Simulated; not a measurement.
# S4SbCu3, a composed functional: a self-consistent calculation at fixed positions

Program: an electronic-structure code (development build), plane waves with its own PAW datasets. The cell is strained, with displaced atoms. It was generated, and needn't be a real material.

## Input

Lengths are in Å, energies in eV and positions fractional. Keys for the starting density, mixing and convergence are left out.

```yaml
crystal:
  lattice:
    - [0.002401, 5.52298, -0.028367]
    - [5.498056, 0.002401, 0.075094]
    - [2.675266, 2.791008, -5.358124]
  atoms:
    - { symbol: S, position: [0.596423, 0.63966, 0.253546] }
    - { symbol: S, position: [0.406669, 0.888679, 0.731933] }
    - { symbol: S, position: [0.111516, 0.114011, 0.281576] }
    - { symbol: S, position: [0.855436, 0.353919, 0.783321] }
    - { symbol: Sb, position: [0.007483, 0.992338, 0.995969] }
    - { symbol: Cu, position: [0.2649, 0.764789, 0.485214] }
    - { symbol: Cu, position: [0.7154, 0.202594, 0.516015] }
    - { symbol: Cu, position: [0.530672, 0.499124, 0.982617] }
kpoints:
  mp_grid: { grid: [4, 4, 4], shift: [0.0, 0.5, 0.5] }
magnetization:
  spin_polarized: false
scf:
  occupations: { method: fermi_dirac }
  lower_state_search: "off"
hamiltonian:
  pseudopotentials: { kind: paw }
  xc: { exchange: r2scan, correlation: pbesol }
basis:
  ecutwfc: 500
```

## Result

- Free energy: -30052.1528 eV per cell, -3756.5191 eV per atom (its zero depends on the PAW datasets)
- Energy extrapolated to zero smearing: -30052.1452 eV per cell
- Valence electrons: 96
- k-points at the start of the run: 32
- Spin: not polarised

Electrons near each atom are the smooth valence density's integral over a sphere (radii in Å: S 1.32, Sb 1.40, Cu 1.40). The spheres may overlap, only waves up to 11 Å⁻¹ are summed, and the values aren't ionic charges.

| Atom | Electrons |
|---|---|
| S 1 | 5.50 |
| S 2 | 5.71 |
| S 3 | 5.43 |
| S 4 | 5.56 |
| Sb 5 | 13.14 |
| Cu 6 | 18.71 |
| Cu 7 | 18.87 |
| Cu 8 | 18.67 |

Long-wave Fourier components of the smooth valence density, as its integral over the cell times exp(-iG·r), in electrons:

| h k l | d, Å | Re | Im |
|---|---|---|---|
| 0 0 1 | 5.380 | -5.63 | 2.25 |
| 0 1 0 | 4.950 | 2.53 | 0.97 |
| 1 0 1 | 4.934 | -4.09 | 2.16 |
| 1 0 0 | 4.893 | -11.5 | 3.11 |
| 0 1 1 | 4.841 | -8.89 | -1.72 |
| 1 1 1 | 3.898 | -4.36 | -6.51 |
| 1 -1 0 | 3.894 | -6.12 | -1.34 |
| 1 -1 1 | 3.195 | 53.2 | -14.8 |
| 1 1 0 | 3.175 | 52.1 | -9.45 |
| 1 1 2 | 3.138 | 54.1 | 16.7 |
| 1 -1 -1 | 3.115 | 51.3 | 4.23 |
| 0 1 -1 | 3.042 | -15.9 | 0.28 |
| 1 0 2 | 3.022 | -4.41 | 1.16 |
| 1 0 -1 | 2.994 | 2.98 | 5.51 |

This state isn't known to be the ground state.
